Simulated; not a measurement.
# Au2ErSi2, r2SCAN: a self-consistent calculation at fixed positions

Program: an electronic-structure code (development build), plane waves with its own PAW datasets. The cell is strained, with displaced atoms. It was generated, and needn't be a real material.

## Input

Lengths are in Å, energies in eV and positions fractional. Keys for the starting density, mixing and convergence are left out.

```yaml
crystal:
  lattice:
    - [0.079881, 4.101363, 0.041408]
    - [4.096882, 0.079881, 0.038415]
    - [2.042354, 2.041009, -4.942849]
  atoms:
    - { symbol: Au, position: [0.708364, 0.17947, 0.5552] }
    - { symbol: Au, position: [0.215075, 0.718674, 0.501313] }
    - { symbol: Er, position: [0.016064, 0.94973, 0.04318], spin: 3.0 }
    - { symbol: Si, position: [0.440042, 0.464517, 0.195962] }
    - { symbol: Si, position: [0.583968, 0.524705, 0.843176] }
kpoints:
  mp_grid: { grid: [5, 5, 4], shift: [0.5, 0.0, 0.5] }
magnetization:
  spin_polarized: true
scf:
  occupations: { method: fermi_dirac, width: 0.0693 }
hamiltonian:
  pseudopotentials: { kind: paw }
  xc: r2scan
basis:
  ecutwfc: 500
```

## Result

- Free energy: -39704.4223 eV per cell, -7940.8845 eV per atom (its zero depends on the PAW datasets)
- Energy extrapolated to zero smearing: -39704.4040 eV per cell
- Valence electrons: 68
- k-points at the start of the run: 50
- Spin: collinear
- Total spin moment of the cell: about 2.9 μB

Electrons near each atom are the smooth valence density's integral over a sphere (radii in Å: Au 1.40, Er 1.40, Si 1.40). The spheres may overlap, only waves up to 11 Å⁻¹ are summed, and the values aren't ionic charges. The spin moments are the program's own, from other spheres that don't overlap.

| Atom | Electrons | Spin moment, μB |
|---|---|---|
| Au 1 | 18.12 | 0.00 |
| Au 2 | 18.19 | 0.00 |
| Er 3 | 19.96 | 2.84 |
| Si 4 | 4.35 | 0.00 |
| Si 5 | 4.20 | 0.00 |

Long-wave Fourier components of the smooth valence density, as its integral over the cell times exp(-iG·r), in electrons:

| h k l | d, Å | Re | Im |
|---|---|---|---|
| 0 0 1 | 4.981 | -10.6 | 0.26 |
| 1 0 0 | 3.817 | 12.5 | -1.57 |
| 0 1 0 | 3.811 | 15.3 | 6.10 |
| 1 0 1 | 3.764 | 8.27 | -5.67 |
| 0 1 1 | 3.763 | 15.4 | 1.15 |
| 1 1 1 | 2.954 | -5.33 | -9.85 |
| 1 -1 0 | 2.842 | -7.72 | -4.04 |
| 1 0 -1 | 2.605 | 16.2 | 3.79 |
| 0 1 -1 | 2.602 | 5.06 | 4.32 |
| 1 1 0 | 2.572 | 30.5 | 13.3 |
| 0 1 2 | 2.557 | 8.50 | -2.80 |
| 1 0 2 | 2.556 | 16.5 | -8.38 |
| 1 1 2 | 2.511 | 30.8 | -0.15 |
| 0 0 2 | 2.491 | 27.3 | -12.7 |

This state isn't known to be the ground state. An open f shell has many self-consistent states, and a run often ends in a higher one.
